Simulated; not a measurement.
# Tb2Pb2Cd2Se6, PBE: a self-consistent calculation at fixed positions

Program: an electronic-structure code (development build), plane waves with its own PAW datasets. The cell is a known structure type with other elements put in, then strained and with its atoms displaced. It was generated, and needn't be a real material.

## Input

Lengths are in Å, energies in eV and positions fractional. Keys for the starting density, mixing and convergence are left out.

```yaml
crystal:
  lattice:
    - [4.205293, -0.03269, -0.061035]
    - [2.163374, -7.66002, -0.087438]
    - [0.159128, -0.079885, -10.480583]
  atoms:
    - { symbol: Tb, position: [0.939714, 0.986392, 0.987564] }
    - { symbol: Tb, position: [0.996872, 0.991316, 0.510163] }
    - { symbol: Pb, position: [0.751355, 0.509012, 0.750701] }
    - { symbol: Pb, position: [0.249865, 0.472129, 0.248197] }
    - { symbol: Cd, position: [0.46496, 0.061748, 0.75339] }
    - { symbol: Cd, position: [0.468685, 0.924501, 0.254576] }
    - { symbol: Se, position: [0.319853, 0.251634, 0.960238] }
    - { symbol: Se, position: [0.626297, 0.75502, 0.467635] }
    - { symbol: Se, position: [0.625558, 0.754089, 0.043808] }
    - { symbol: Se, position: [0.437618, 0.202125, 0.52713] }
    - { symbol: Se, position: [0.038033, 0.900342, 0.728272] }
    - { symbol: Se, position: [0.889744, 0.147266, 0.241698] }
kpoints:
  mp_grid: { grid: [5, 3, 2], shift: [0.0, 0.0, 0.5] }
magnetization:
  spin_polarized: false
scf:
  occupations: { method: fermi_dirac }
  lower_state_search: "off"
hamiltonian:
  pseudopotentials: { kind: paw }
  xc: pbe
basis:
  ecutwfc: 420
```

## Result

- Free energy: -93021.1259 eV per cell, -7751.7605 eV per atom (its zero depends on the PAW datasets)
- Energy extrapolated to zero smearing: -93020.2818 eV per cell
- Valence electrons: 202
- k-points at the start of the run: 15
- Spin: not polarised

Electrons near each atom are the smooth valence density's integral over a sphere (radii in Å: Tb 1.40, Pb 1.40, Cd 1.40, Se 1.40). The spheres may overlap, only waves up to 11 Å⁻¹ are summed, and the values aren't ionic charges.

| Atom | Electrons |
|---|---|
| Tb 1 | 16.97 |
| Tb 2 | 17.25 |
| Pb 3 | 11.72 |
| Pb 4 | 11.73 |
| Cd 5 | 19.03 |
| Cd 6 | 18.83 |
| Se 7 | 14.99 |
| Se 8 | 15.04 |
| Se 9 | 15.08 |
| Se 10 | 15.18 |
| Se 11 | 15.46 |
| Se 12 | 15.05 |

Long-wave Fourier components of the smooth valence density, as its integral over the cell times exp(-iG·r), in electrons:

| h k l | d, Å | Re | Im |
|---|---|---|---|
| 0 0 1 | 10.476 | -1.80 | 1.56 |
| 0 1 0 | 7.642 | 69.9 | -0.14 |
| 0 1 1 | 6.218 | -1.01 | 3.92 |
| 0 1 -1 | 6.131 | -10.9 | -8.50 |
| 0 0 2 | 5.238 | -2.13 | -2.96 |
| 0 1 2 | 4.351 | 9.58 | 1.72 |
| 0 1 -2 | 4.291 | 0.56 | 7.90 |
| 1 1 0 | 4.069 | -17.7 | -0.05 |
| 1 0 0 | 4.037 | -16.6 | 5.82 |
| 1 1 1 | 3.835 | -14.5 | -0.25 |
| 0 2 0 | 3.821 | 17.4 | 2.07 |
| 1 0 1 | 3.798 | 4.87 | 4.43 |
| 1 1 -1 | 3.752 | 4.17 | 1.22 |
| 1 0 -1 | 3.737 | 3.61 | -6.17 |

This state isn't known to be the ground state.
